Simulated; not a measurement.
# RhNi2B6Yb2, PBE: a self-consistent calculation at fixed positions

Program: an electronic-structure code (development build), plane waves with its own PAW datasets. The cell is a crystal's, with a point defect. It was generated, and needn't be a real material.

## Input

Lengths are in Å, energies in eV and positions fractional. Keys for the starting density, mixing and convergence are left out.

```yaml
crystal:
  lattice:
    - [3.714623, 4.209236, 0.020975]
    - [3.759013, -4.248586, -0.018742]
    - [-0.001008, -0.015893, -3.374252]
  atoms:
    - { symbol: Rh, position: [0.209198, 0.198794, 0.995072] }
    - { symbol: Ni, position: [0.777171, 0.794575, 0.00412] }
    - { symbol: B, position: [0.383052, 0.072487, 0.485728] }
    - { symbol: B, position: [0.632118, 0.913114, 0.473768] }
    - { symbol: B, position: [0.075093, 0.394456, 0.481552] }
    - { symbol: B, position: [0.901541, 0.622223, 0.440675] }
    - { symbol: B, position: [0.360702, 0.374787, 0.506855] }
    - { symbol: B, position: [0.652339, 0.649982, 0.505947] }
    - { symbol: Yb, position: [0.283798, 0.702469, 0.003797] }
    - { symbol: Yb, position: [0.692639, 0.274299, 0.984401] }
    - { symbol: Ni, position: [0.994932, 0.999277, 0.512416] }
kpoints:
  mp_grid: { grid: [3, 3, 5], shift: [0.0, 0.5, 0.0] }
magnetization:
  spin_polarized: false
scf:
  occupations: { method: fermi_dirac }
  lower_state_search: "off"
hamiltonian:
  pseudopotentials: { kind: paw }
  xc: pbe
basis:
  ecutwfc: 420
```

## Result

- Free energy: -46609.7543 eV per cell, -4237.2504 eV per atom (its zero depends on the PAW datasets)
- Energy extrapolated to zero smearing: -46609.6077 eV per cell
- Valence electrons: 119
- k-points at the start of the run: 23
- Spin: not polarised

Electrons near each atom are the smooth valence density's integral over a sphere (radii in Å: Rh 1.40, Ni 1.38, B 1.15, Yb 1.40). The spheres may overlap, only waves up to 11 Å⁻¹ are summed, and the values aren't ionic charges.

| Atom | Electrons |
|---|---|
| Rh 1 | 17.29 |
| Ni 2 | 18.88 |
| B 3 | 3.42 |
| B 4 | 3.62 |
| B 5 | 3.43 |
| B 6 | 3.64 |
| B 7 | 3.57 |
| B 8 | 3.92 |
| Yb 9 | 22.34 |
| Yb 10 | 22.34 |
| Ni 11 | 18.62 |

Long-wave Fourier components of the smooth valence density, as its integral over the cell times exp(-iG·r), in electrons:

| h k l | d, Å | Re | Im |
|---|---|---|---|
| 0 1 0 | 5.630 | 13.7 | 1.88 |
| 1 0 0 | 5.571 | 8.81 | 2.24 |
| 1 -1 0 | 4.229 | 12.0 | 1.32 |
| 1 1 0 | 3.737 | 19.4 | 5.66 |
| 0 0 1 | 3.374 | 36.9 | 1.27 |
| 0 1 1 | 2.901 | -9.17 | 3.14 |
| 1 0 -1 | 2.895 | -15.2 | 1.42 |
| 0 1 -1 | 2.887 | -14.9 | 1.10 |
| 1 0 1 | 2.878 | -17.0 | 1.83 |
| 0 2 0 | 2.815 | -32.7 | -2.96 |
| 2 0 0 | 2.786 | -33.5 | -3.36 |
| 1 -1 -1 | 2.650 | -18.5 | -0.01 |
| 1 -2 0 | 2.647 | 39.4 | -4.58 |
| 2 -1 0 | 2.628 | 34.8 | 6.04 |

This state isn't known to be the ground state.
